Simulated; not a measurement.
# Fe2Sb8, r2SCAN: a self-consistent calculation at fixed positions

Program: an electronic-structure code (development build), plane waves with its own PAW datasets. The cell is a known structure type with other elements put in, at an estimated volume. It was generated, and needn't be a real material.

## Input

Lengths are in Å, energies in eV and positions fractional. Keys for the starting density, mixing and convergence are left out.

```yaml
crystal:
  lattice:
    - [6.133967, 0.0, 0.0]
    - [3.066984, -6.430102, 0.0]
    - [2.368522, 0.0, -6.288027]
  atoms:
    - { symbol: Fe, position: [0.06241, 0.87518, 0.75] }
    - { symbol: Fe, position: [0.93759, 0.12482, 0.25] }
    - { symbol: Sb, position: [0.36236, 0.82282, 0.32203] }
    - { symbol: Sb, position: [0.81482, 0.82282, 0.17797] }
    - { symbol: Sb, position: [0.63764, 0.17718, 0.67797] }
    - { symbol: Sb, position: [0.18518, 0.17718, 0.82203] }
    - { symbol: Sb, position: [0.49503, 0.5577, 0.81004] }
    - { symbol: Sb, position: [0.94727, 0.5577, 0.68996] }
    - { symbol: Sb, position: [0.50497, 0.4423, 0.18996] }
    - { symbol: Sb, position: [0.05273, 0.4423, 0.31004] }
kpoints:
  mp_grid: { grid: [4, 3, 3], shift: [0.5, 0.0, 0.0] }
magnetization:
  spin_polarized: false
scf:
  occupations: { method: fermi_dirac }
  lower_state_search: "off"
hamiltonian:
  pseudopotentials: { kind: paw }
  xc: r2scan
basis:
  ecutwfc: 500
```

## Result

- Free energy: -60958.9330 eV per cell, -6095.8933 eV per atom (its zero depends on the PAW datasets)
- Energy extrapolated to zero smearing: -60958.8553 eV per cell
- Valence electrons: 152
- k-points at the start of the run: 18
- Spin: not polarised

Electrons near each atom are the smooth valence density's integral over a sphere (radii in Å: Fe 1.40, Sb 1.40). The spheres may overlap, only waves up to 11 Å⁻¹ are summed, and the values aren't ionic charges.

| Atom | Electrons |
|---|---|
| Fe 1 | 15.45 |
| Fe 2 | 15.45 |
| Sb 3 | 13.27 |
| Sb 4 | 13.27 |
| Sb 5 | 13.27 |
| Sb 6 | 13.27 |
| Sb 7 | 13.39 |
| Sb 8 | 13.39 |
| Sb 9 | 13.39 |
| Sb 10 | 13.39 |

Long-wave Fourier components of the smooth valence density, as its integral over the cell times exp(-iG·r), in electrons:

| h k l | d, Å | Re | Im |
|---|---|---|---|
| 0 1 0 | 6.430 | -4.64 | 0.00 |
| 1 0 0 | 5.242 | 18.8 | 0.00 |
| 1 1 0 | 5.242 | 18.8 | 0.00 |
| 1 0 1 | 4.870 | 1.42 | 0.00 |
| 1 1 1 | 4.870 | -1.42 | 0.00 |
| 0 1 1 | 4.496 | 2.63 | 0.00 |
| 0 1 -1 | 4.496 | -2.63 | 0.00 |
| 1 0 -1 | 3.509 | -12.0 | 0.00 |
| 1 1 -1 | 3.509 | 12.0 | 0.00 |
| 1 -1 0 | 3.435 | 13.0 | 0.00 |
| 1 2 0 | 3.435 | 13.0 | 0.00 |
| 1 2 1 | 3.324 | -60.6 | 0.00 |
| 1 -1 1 | 3.324 | 60.6 | 0.00 |
| 0 2 0 | 3.215 | 5.17 | 0.00 |

This state isn't known to be the ground state.
